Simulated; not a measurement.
# Ag2Y2, a composed functional: a self-consistent calculation at fixed positions

Program: an electronic-structure code (development build), plane waves with its own PAW datasets. The cell is a known structure type with other elements put in, at an estimated volume, with no exact symmetry. It was generated, and needn't be a real material.

## Input

Lengths are in Å, energies in eV and positions fractional. Keys for the starting density, mixing and convergence are left out.

```yaml
crystal:
  lattice:
    - [3.50999994, -0.00511393, -3.72933947]
    - [0.03372984, 3.61334972, 0.03884477]
    - [3.45034107, 0.07257461, 3.6696806]
  atoms:
    - { symbol: Ag, position: [0.948591, 0.954035, 0.002367] }
    - { symbol: Ag, position: [0.489317, 0.032696, 0.542385] }
    - { symbol: "Y", position: [0.032116, 0.561135, 0.490319] }
    - { symbol: "Y", position: [0.490932, 0.534259, 0.065776] }
kpoints:
  mp_grid: { grid: [4, 5, 4], shift: [0.0, 0.5, 0.0] }
magnetization:
  spin_polarized: false
scf:
  occupations: { method: gaussian, width: 0.037 }
  lower_state_search: "off"
hamiltonian:
  pseudopotentials: { kind: paw }
  xc: { exchange: { b88: 0.38, pbe: 0.62 }, correlation: pbesol }
basis:
  ecutwfc: 420
```

## Result

- Free energy: -22936.1379 eV per cell, -5734.0345 eV per atom (its zero depends on the PAW datasets)
- Energy extrapolated to zero smearing: -22936.1365 eV per cell
- Valence electrons: 60
- k-points at the start of the run: 42
- Spin: not polarised

Electrons near each atom are the smooth valence density's integral over a sphere (radii in Å: Ag 1.40, Y 1.40). The spheres may overlap, only waves up to 11 Å⁻¹ are summed, and the values aren't ionic charges.

| Atom | Electrons |
|---|---|
| Ag 1 | 18.19 |
| Ag 2 | 18.19 |
| Y 3 | 8.91 |
| Y 4 | 8.90 |

Long-wave Fourier components of the smooth valence density, as the integral over the cell of the density times exp(-iG·r), in electrons:

| h k l | d, Å | Re | Im |
|---|---|---|---|
| 1 0 0 | 5.112 | -0.96 | 1.99 |
| 0 0 1 | 5.026 | -0.09 | 0.29 |
| 1 0 -1 | 3.699 | 15.2 | 8.28 |
| 0 1 0 | 3.612 | 15.5 | 4.91 |
| 1 0 1 | 3.479 | 15.2 | 4.48 |
| 0 1 1 | 2.974 | 1.59 | 10.4 |
| 1 -1 0 | 2.951 | 0.35 | -2.55 |
| 1 1 0 | 2.949 | -1.38 | 10.9 |
| 0 1 -1 | 2.894 | -0.94 | -0.13 |
| 1 -1 -1 | 2.612 | 28.6 | 9.63 |
| 1 1 -1 | 2.557 | 27.3 | 6.39 |
| 2 0 0 | 2.556 | 27.8 | 6.93 |
| 1 1 1 | 2.530 | 26.2 | -2.54 |
| 0 0 2 | 2.513 | 27.1 | -8.39 |

This state isn't known to be the ground state.
